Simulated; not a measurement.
# Na2V2F4O4, a composed functional: a self-consistent calculation at fixed positions

Program: an electronic-structure code (development build), plane waves with its own PAW datasets. The cell is strained, with displaced atoms. It was generated, and needn't be a real material.

## Input

Lengths are in Å, energies in eV and positions fractional. Keys for the starting density, mixing and convergence are left out.

```yaml
crystal:
  lattice:
    - [6.54400246, 0.05960435, 0.08729959]
    - [0.03343954, 3.67973885, -0.09078302]
    - [-2.46803574, -0.19456961, 6.59365061]
  atoms:
    - { symbol: Na, position: [0.63398384, 0.74019615, 0.20824562] }
    - { symbol: Na, position: [0.36169298, 0.24003941, 0.787887] }
    - { symbol: V, position: [0.1401206, 0.25198463, 0.21708485] }
    - { symbol: V, position: [0.86375632, 0.74349305, 0.78458635] }
    - { symbol: F, position: [0.6203599, 0.73733483, 0.87576665] }
    - { symbol: F, position: [0.37369776, 0.24424627, 0.11729575] }
    - { symbol: F, position: [0.14043177, 0.72722158, 0.75958621] }
    - { symbol: F, position: [0.8617215, 0.23066746, 0.24046167] }
    - { symbol: O, position: [0.90209743, 0.23147778, 0.85512739] }
    - { symbol: O, position: [0.0936339, 0.73031375, 0.14023709] }
    - { symbol: O, position: [0.71336994, 0.75852096, 0.55574724] }
    - { symbol: O, position: [0.28678828, 0.24480587, 0.44690655] }
kpoints:
  mp_grid: { grid: [3, 5, 3], shift: [0.0, 0.5, 0.5] }
magnetization:
  spin_polarized: false
scf:
  occupations: { method: fermi_dirac, width: 0.0432 }
  lower_state_search: "off"
hamiltonian:
  pseudopotentials: { kind: paw }
  xc: { exchange: { pbe: 0.61, rpbe: 0.39 }, correlation: pbe }
basis:
  ecutwfc: 420
```

## Result

- Free energy: -14322.4243 eV per cell, -1193.5354 eV per atom (its zero depends on the PAW datasets)
- Energy extrapolated to zero smearing: -14322.4243 eV per cell
- Valence electrons: 96
- k-points at the start of the run: 23
- Spin: not polarised

Electrons near each atom are the smooth valence density's integral over a sphere (radii in Å: Na 1.40, V 1.40, F 0.96, O 0.95). The spheres may overlap, only waves up to 11 Å⁻¹ are summed, and the values aren't ionic charges.

| Atom | Electrons |
|---|---|
| Na 1 | 8.32 |
| Na 2 | 8.36 |
| V 3 | 14.11 |
| V 4 | 14.14 |
| F 5 | 6.73 |
| F 6 | 6.74 |
| F 7 | 6.73 |
| F 8 | 6.72 |
| O 9 | 5.68 |
| O 10 | 5.67 |
| O 11 | 5.72 |
| O 12 | 5.73 |

Long-wave Fourier components of the smooth valence density, as its integral over the cell times exp(-iG·r), in electrons:

| h k l | d, Å | Re | Im |
|---|---|---|---|
| 0 0 1 | 6.620 | 15.8 | 0.45 |
| 1 0 0 | 6.159 | 9.66 | -0.41 |
| 1 0 -1 | 5.537 | 11.6 | -0.04 |
| 1 0 1 | 3.900 | -6.04 | -0.13 |
| 0 1 0 | 3.676 | -0.47 | -0.04 |
| 1 0 -2 | 3.440 | -6.76 | -0.33 |
| 0 0 2 | 3.310 | -33.5 | -0.27 |
| 0 1 -1 | 3.285 | 17.8 | 0.63 |
| 2 0 -1 | 3.242 | 24.9 | 0.07 |
| 1 -1 0 | 3.157 | 25.7 | 0.75 |
| 1 1 0 | 3.156 | -26.3 | 0.51 |
| 0 1 1 | 3.146 | -18.7 | -0.22 |
| 1 1 -1 | 3.124 | 15.2 | 0.44 |
| 2 0 0 | 3.080 | -11.3 | 0.14 |

This state isn't known to be the ground state.
